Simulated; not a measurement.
# Cs2Tm4, r2SCAN +U: a self-consistent calculation at fixed positions

Program: an electronic-structure code (development build), plane waves with its own PAW datasets. The cell is a known structure type with other elements put in, at an estimated volume. It was generated, and needn't be a real material.

## Input

Lengths are in Å, energies in eV and positions fractional. Keys for the starting density, mixing and convergence are left out.

```yaml
crystal:
  lattice:
    - [5.8152097, 0.0, 0.0]
    - [-2.90760485, 5.0361217, 0.0]
    - [0.0, 0.0, 7.3004367]
  atoms:
    - { symbol: Cs, position: [0.3333, 0.6667, 0.25] }
    - { symbol: Cs, position: [0.6666, 0.3333, 0.75] }
    - { symbol: Tm, position: [0.3333, 0.6667, 0.75], spin: 2.0 }
    - { symbol: Tm, position: [0.6666, 0.3333, 0.25], spin: 2.0 }
    - { symbol: Tm, position: [0.0, 0.0, 0.0], spin: 2.0 }
    - { symbol: Tm, position: [0.0, 0.0, 0.5], spin: 2.0 }
kpoints:
  mp_grid: { grid: [4, 4, 3], shift: [0.0, 0.0, 0.5] }
magnetization:
  spin_polarized: true
scf:
  occupations: { method: fermi_dirac }
hamiltonian:
  pseudopotentials: { kind: paw }
  xc: r2scan
  hubbard:
    projectors: all-electron-ortho-atomic
    sites: [{ species: Tm, l: f, u_eff: 5.62 }]
basis:
  ecutwfc: 500
```

## Result

- Free energy: -63056.5918 eV per cell, -10509.4320 eV per atom (its zero depends on the PAW datasets)
- Energy extrapolated to zero smearing: -63056.4984 eV per cell
- Valence electrons: 110
- k-points at the start of the run: 26 (the crystal's symmetry wasn't imposed)
- Spin: collinear
- Total spin moment of the cell: about 5.7 μB

Electrons near each atom are the smooth valence density's integral over a sphere (radii in Å: Cs 1.40, Tm 1.40). The spheres may overlap, only waves up to 11 Å⁻¹ are summed, and the values aren't ionic charges. The spin moments are the program's own, from other spheres that don't overlap.

| Atom | Electrons | Spin moment, μB |
|---|---|---|
| Cs 1 | 6.75 | 0.09 |
| Cs 2 | 6.75 | 0.09 |
| Tm 3 | 20.95 | 1.13 |
| Tm 4 | 20.95 | 1.13 |
| Tm 5 | 20.89 | 1.10 |
| Tm 6 | 20.89 | 1.10 |

Long-wave Fourier components of the smooth valence density, as its integral over the cell times exp(-iG·r), in electrons:

| h k l | d, Å | Re | Im |
|---|---|---|---|
| 0 1 0 | 5.036 | 13.8 | 0.00 |
| 1 0 0 | 5.036 | 13.8 | -0.01 |
| 1 -1 0 | 5.036 | 13.8 | -0.01 |
| 0 1 1 | 4.145 | -23.5 | 0.00 |
| 0 1 -1 | 4.145 | 23.5 | 0.00 |
| 1 0 1 | 4.145 | 23.5 | 0.01 |
| 1 0 -1 | 4.145 | -23.5 | -0.01 |
| 1 -1 1 | 4.145 | -23.5 | -0.01 |
| 1 -1 -1 | 4.145 | 23.5 | 0.01 |
| 0 0 2 | 3.650 | -8.16 | 0.00 |
| 0 1 2 | 2.955 | 50.0 | 0.00 |
| 0 1 -2 | 2.955 | 50.0 | 0.00 |
| 1 0 2 | 2.955 | 50.0 | 0.00 |
| 1 0 -2 | 2.955 | 50.0 | 0.00 |

This state isn't known to be the ground state. An open f shell has many self-consistent states, and a run often ends in a higher one.
